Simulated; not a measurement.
# Cl8Pa2, r2SCAN: a self-consistent calculation at fixed positions

Program: an electronic-structure code (development build), plane waves with its own PAW datasets. The cell matches entry 4031206 of the Crystallography Open Database, at 0.979 times its volume per atom.

## Input

Lengths are in Å, energies in eV and positions fractional. Keys for the starting density, mixing and convergence are left out.

```yaml
crystal:
  lattice:
    - [-4.158759, 4.158759, 3.71394]
    - [4.158759, -4.158759, 3.71394]
    - [4.158759, 4.158759, -3.71394]
  atoms:
    - { symbol: Cl, position: [0.352, 0.795, 0.557] }
    - { symbol: Cl, position: [0.795, 0.738, 0.443] }
    - { symbol: Cl, position: [0.738, 0.795, 0.943] }
    - { symbol: Cl, position: [0.795, 0.352, 0.057] }
    - { symbol: Cl, position: [0.648, 0.205, 0.443] }
    - { symbol: Cl, position: [0.205, 0.648, 0.943] }
    - { symbol: Cl, position: [0.262, 0.205, 0.057] }
    - { symbol: Cl, position: [0.205, 0.262, 0.557] }
    - { symbol: Pa, position: [0.125, 0.875, 0.25] }
    - { symbol: Pa, position: [0.875, 0.125, 0.75] }
kpoints:
  mp_grid: { grid: [3, 3, 3], shift: [0.0, 0.0, 0.0] }
magnetization:
  spin_polarized: false
scf:
  occupations: { method: fermi_dirac }
  lower_state_search: "off"
hamiltonian:
  pseudopotentials: { kind: paw }
  xc: r2scan
basis:
  ecutwfc: 500
```

## Result

- Free energy: -36004.7843 eV per cell, -3600.4784 eV per atom (its zero depends on the PAW datasets)
- Energy extrapolated to zero smearing: -36004.5500 eV per cell
- Valence electrons: 82
- k-points at the start of the run: 6
- Spin: not polarised

Electrons near each atom are the smooth valence density's integral over a sphere (radii in Å: Cl 1.28, Pa 1.40). The spheres may overlap, only waves up to 11 Å⁻¹ are summed, and the values aren't ionic charges.

| Atom | Electrons |
|---|---|
| Cl 1 | 6.28 |
| Cl 2 | 6.28 |
| Cl 3 | 6.28 |
| Cl 4 | 6.28 |
| Cl 5 | 6.28 |
| Cl 6 | 6.28 |
| Cl 7 | 6.28 |
| Cl 8 | 6.28 |
| Pa 9 | 9.62 |
| Pa 10 | 9.62 |

Long-wave Fourier components of the smooth valence density, as its integral over the cell times exp(-iG·r), in electrons:

| h k l | d, Å | Re | Im |
|---|---|---|---|
| 0 1 0 | 5.540 | 11.5 | 0.00 |
| 0 1 -1 | 5.540 | -11.5 | 0.00 |
| 1 0 0 | 5.540 | 11.5 | 0.00 |
| 1 0 -1 | 5.540 | 11.5 | 0.00 |
| 1 -1 1 | 4.159 | -19.0 | 0.00 |
| 1 -1 -1 | 4.159 | 19.0 | 0.00 |
| 0 1 1 | 3.326 | -0.97 | 0.00 |
| 0 1 -2 | 3.326 | 0.97 | 0.00 |
| 1 0 1 | 3.326 | 0.97 | 0.00 |
| 1 0 -2 | 3.326 | 0.97 | 0.00 |
| 1 -2 0 | 3.326 | 0.97 | 0.00 |
| 1 -2 1 | 3.326 | 0.97 | 0.00 |
| 2 -1 0 | 3.326 | 0.97 | 0.00 |
| 2 -1 -1 | 3.326 | -0.97 | 0.00 |

This state isn't known to be the ground state.
